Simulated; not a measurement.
# Ag3SiO2, PBEsol: a self-consistent calculation at fixed positions

Program: an electronic-structure code (development build), plane waves with its own PAW datasets. The cell is a crystal's, with a point defect. It was generated, and needn't be a real material.

## Input

Lengths are in Å, energies in eV and positions fractional. Keys for the starting density, mixing and convergence are left out.

```yaml
crystal:
  lattice:
    - [5.361566, 3.009976, 1.172595]
    - [-5.218325, 2.856442, 0.933445]
    - [-0.061344, -5.995116, 1.378486]
  atoms:
    - { symbol: Ag, position: [0.526864, 0.5208, 0.02091] }
    - { symbol: Ag, position: [0.009967, 0.493069, 0.49577] }
    - { symbol: Ag, position: [0.535022, 0.003999, 0.527812] }
    - { symbol: Si, position: [0.980837, 0.973749, 0.977179] }
    - { symbol: O, position: [0.001441, 0.854651, 0.135538] }
    - { symbol: O, position: [0.131698, 0.016553, 0.870585] }
kpoints:
  mp_grid: { grid: [6, 6, 5], shift: [0.5, 0.5, 0.5] }
magnetization:
  spin_polarized: false
scf:
  occupations: { method: fermi_dirac, width: 0.0279 }
  lower_state_search: "off"
hamiltonian:
  pseudopotentials: { kind: paw }
  xc: pbesol
basis:
  ecutwfc: 420
```

## Result

- Free energy: -24304.0130 eV per cell, -4050.6688 eV per atom (its zero depends on the PAW datasets)
- Energy extrapolated to zero smearing: -24304.0104 eV per cell
- Valence electrons: 73
- k-points at the start of the run: 90
- Spin: not polarised

Electrons near each atom are the smooth valence density's integral over a sphere (radii in Å: Ag 1.40, Si 1.40, O 0.95). The spheres may overlap, only waves up to 11 Å⁻¹ are summed, and the values aren't ionic charges.

| Atom | Electrons |
|---|---|
| Ag 1 | 17.98 |
| Ag 2 | 17.80 |
| Ag 3 | 17.80 |
| Si 4 | 7.55 |
| O 5 | 5.90 |
| O 6 | 5.99 |

Long-wave Fourier components of the smooth valence density, as its integral over the cell times exp(-iG·r), in electrons:

| h k l | d, Å | Re | Im |
|---|---|---|---|
| 1 -1 0 | 5.284 | -6.15 | -3.71 |
| 1 0 -1 | 5.249 | -10.6 | -0.12 |
| 0 1 -1 | 5.107 | -11.4 | -1.07 |
| 0 0 1 | 3.322 | -5.66 | 0.30 |
| 1 0 0 | 3.255 | -3.68 | 0.97 |
| 0 1 0 | 3.158 | -4.29 | 4.18 |
| 2 -1 -1 | 3.073 | -10.4 | -2.13 |
| 1 -2 1 | 2.988 | -11.9 | -3.40 |
| 1 1 -2 | 2.969 | -19.0 | -1.09 |
| 1 -1 1 | 2.856 | 39.8 | -11.2 |
| 1 -1 -1 | 2.770 | 40.6 | -5.48 |
| 1 1 -1 | 2.646 | 33.4 | -3.18 |
| 2 -2 0 | 2.642 | 33.1 | -15.8 |
| 2 0 -2 | 2.624 | 29.8 | 0.65 |

This state isn't known to be the ground state.
